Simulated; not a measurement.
# Na3F3O3Mo, a composed functional: a self-consistent calculation at fixed positions

Program: an electronic-structure code (development build), plane waves with its own PAW datasets. The cell is strained, with displaced atoms. It was generated, and needn't be a real material.

## Input

Lengths are in Å, energies in eV and positions fractional. Keys for the starting density, mixing and convergence are left out.

```yaml
crystal:
  lattice:
    - [-0.048386, -3.188449, 4.782181]
    - [2.850157, -1.644299, -4.768222]
    - [5.882731, -0.077247, -0.114787]
  atoms:
    - { symbol: Na, position: [0.202435, 0.452741, 0.298297] }
    - { symbol: F, position: [0.815043, 0.941909, 0.689657] }
    - { symbol: F, position: [0.358895, 0.203691, 0.670939] }
    - { symbol: F, position: [0.116846, 0.46928, 0.708415] }
    - { symbol: O, position: [0.281563, 0.183247, 0.124484] }
    - { symbol: O, position: [0.708456, 0.96122, 0.135469] }
    - { symbol: O, position: [0.873521, 0.584386, 0.13996] }
    - { symbol: Mo, position: [0.990656, 0.989271, 0.02513] }
    - { symbol: Na, position: [0.758913, 0.480064, 0.809398] }
    - { symbol: Na, position: [0.525127, 0.03348, 0.46719] }
kpoints:
  mp_grid: { grid: [4, 5, 4], shift: [0.0, 0.0, 0.5] }
magnetization:
  spin_polarized: false
scf:
  occupations: { method: fermi_dirac }
  lower_state_search: "off"
hamiltonian:
  pseudopotentials: { kind: paw }
  xc:
    exchange: { pbe: { weight: 1.0, kappa: 0.986, mu: 0.2558 } }
    correlation: pbe
basis:
  ecutwfc: 420
```

## Result

- Free energy: -13617.3538 eV per cell, -1361.7354 eV per atom (its zero depends on the PAW datasets)
- Energy extrapolated to zero smearing: -13617.3538 eV per cell
- Valence electrons: 80
- k-points at the start of the run: 40
- Spin: not polarised

Electrons near each atom are the smooth valence density's integral over a sphere (radii in Å: Na 1.40, F 0.96, O 0.95, Mo 1.40). The spheres may overlap, only waves up to 11 Å⁻¹ are summed, and the values aren't ionic charges.

| Atom | Electrons |
|---|---|
| Na 1 | 8.31 |
| F 2 | 6.73 |
| F 3 | 6.71 |
| F 4 | 6.75 |
| O 5 | 5.76 |
| O 6 | 5.88 |
| O 7 | 5.77 |
| Mo 8 | 14.40 |
| Na 9 | 8.45 |
| Na 10 | 8.41 |

Long-wave Fourier components of the smooth valence density, as its integral over the cell times exp(-iG·r), in electrons:

| h k l | d, Å | Re | Im |
|---|---|---|---|
| 0 0 1 | 4.737 | 6.97 | 2.44 |
| 1 -1 0 | 4.734 | 8.61 | 1.00 |
| 0 1 1 | 4.701 | 5.39 | 0.11 |
| 1 0 0 | 4.561 | 9.83 | 2.53 |
| 1 -1 -1 | 4.146 | 8.91 | -7.42 |
| 1 0 1 | 4.074 | 9.25 | 8.06 |
| 0 1 0 | 3.951 | 6.30 | -9.75 |
| 0 1 2 | 2.942 | 21.2 | -9.20 |
| 1 -2 -1 | 2.893 | 15.2 | -0.75 |
| 1 -1 1 | 2.884 | 19.5 | -5.70 |
| 2 -1 0 | 2.871 | 14.2 | 2.99 |
| 1 0 -1 | 2.828 | 19.9 | 5.92 |
| 1 1 1 | 2.790 | 14.0 | -4.69 |
| 1 -2 -2 | 2.510 | -16.9 | 14.4 |

This state isn't known to be the ground state.
